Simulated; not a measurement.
# I2Cd4As6, PBE with spin-orbit coupling: a self-consistent calculation at fixed positions

Program: an electronic-structure code (development build), plane waves with its own PAW datasets. The cell matches entry 1001837 of the Crystallography Open Database, at 0.972 times its volume per atom.

## Input

Lengths are in Å, energies in eV and positions fractional. Keys for the starting density, mixing and convergence are left out.

```yaml
crystal:
  lattice:
    - [4.178289, 4.751838, 0.0]
    - [4.178289, -4.751838, 0.0]
    - [1.455764, 0.0, -7.741444]
  atoms:
    - { symbol: I, position: [0.61712, 0.87028, 0.9659] }
    - { symbol: I, position: [0.87028, 0.61712, 0.4659] }
    - { symbol: Cd, position: [0.1451, 0.8549, 0.0] }
    - { symbol: Cd, position: [0.8549, 0.1451, 0.5] }
    - { symbol: Cd, position: [0.6339, 0.3475, 0.9193] }
    - { symbol: Cd, position: [0.3475, 0.6339, 0.4193] }
    - { symbol: As, position: [0.1682, 0.0724, 0.6824] }
    - { symbol: As, position: [0.0724, 0.1682, 0.1824] }
    - { symbol: As, position: [0.0323, 0.4513, 0.961] }
    - { symbol: As, position: [0.4513, 0.0323, 0.461] }
    - { symbol: As, position: [0.4162, 0.3224, 0.2427] }
    - { symbol: As, position: [0.3224, 0.4162, 0.7427] }
kpoints:
  mp_grid: { grid: [3, 3, 3], shift: [0.5, 0.5, 0.0] }
magnetization:
  noncollinear: true
  spin_orbit: true
scf:
  occupations: { method: fermi_dirac }
hamiltonian:
  pseudopotentials: { kind: paw_fr }
  xc: pbe
basis:
  ecutwfc: 420
```

## Result

- Free energy: -77200.2736 eV per cell, -6433.3561 eV per atom (its zero depends on the PAW datasets)
- Energy extrapolated to zero smearing: -77200.2730 eV per cell
- Valence electrons: 204
- k-points at the start of the run: 10
- Spin: spinor wavefunctions, with every site's spin moment under 0.01 μB

Electrons near each atom are the smooth valence density's integral over a sphere (radii in Å: I 1.40, Cd 1.40, As 1.40). The spheres may overlap, only waves up to 11 Å⁻¹ are summed, and the values aren't ionic charges.

| Atom | Electrons |
|---|---|
| I 1 | 15.11 |
| I 2 | 15.11 |
| Cd 3 | 18.77 |
| Cd 4 | 18.77 |
| Cd 5 | 18.78 |
| Cd 6 | 18.78 |
| As 7 | 14.19 |
| As 8 | 14.19 |
| As 9 | 14.19 |
| As 10 | 14.19 |
| As 11 | 14.19 |
| As 12 | 14.19 |

Long-wave Fourier components of the smooth valence density, as the integral over the cell of the density times exp(-iG·r), in electrons:

| h k l | d, Å | Re | Im |
|---|---|---|---|
| 0 1 0 | 6.214 | 0.39 | -23.7 |
| 1 0 0 | 6.214 | 0.39 | -23.7 |
| 0 1 1 | 5.215 | -2.06 | -1.02 |
| 1 0 1 | 5.215 | 2.06 | 1.02 |
| 1 -1 0 | 4.752 | 3.13 | 0.00 |
| 0 1 -1 | 4.546 | -8.01 | 2.34 |
| 1 0 -1 | 4.546 | 8.01 | -2.34 |
| 1 1 0 | 4.106 | 14.2 | -0.75 |
| 1 -1 1 | 4.050 | 5.91 | -17.0 |
| 1 -1 -1 | 4.050 | -5.91 | -17.0 |
| 0 0 2 | 3.871 | 51.5 | 27.8 |
| 0 1 2 | 3.513 | -3.10 | 8.09 |
| 1 0 2 | 3.513 | -3.10 | 8.09 |
| 1 1 2 | 3.119 | -8.86 | -4.33 |

This state isn't known to be the ground state.
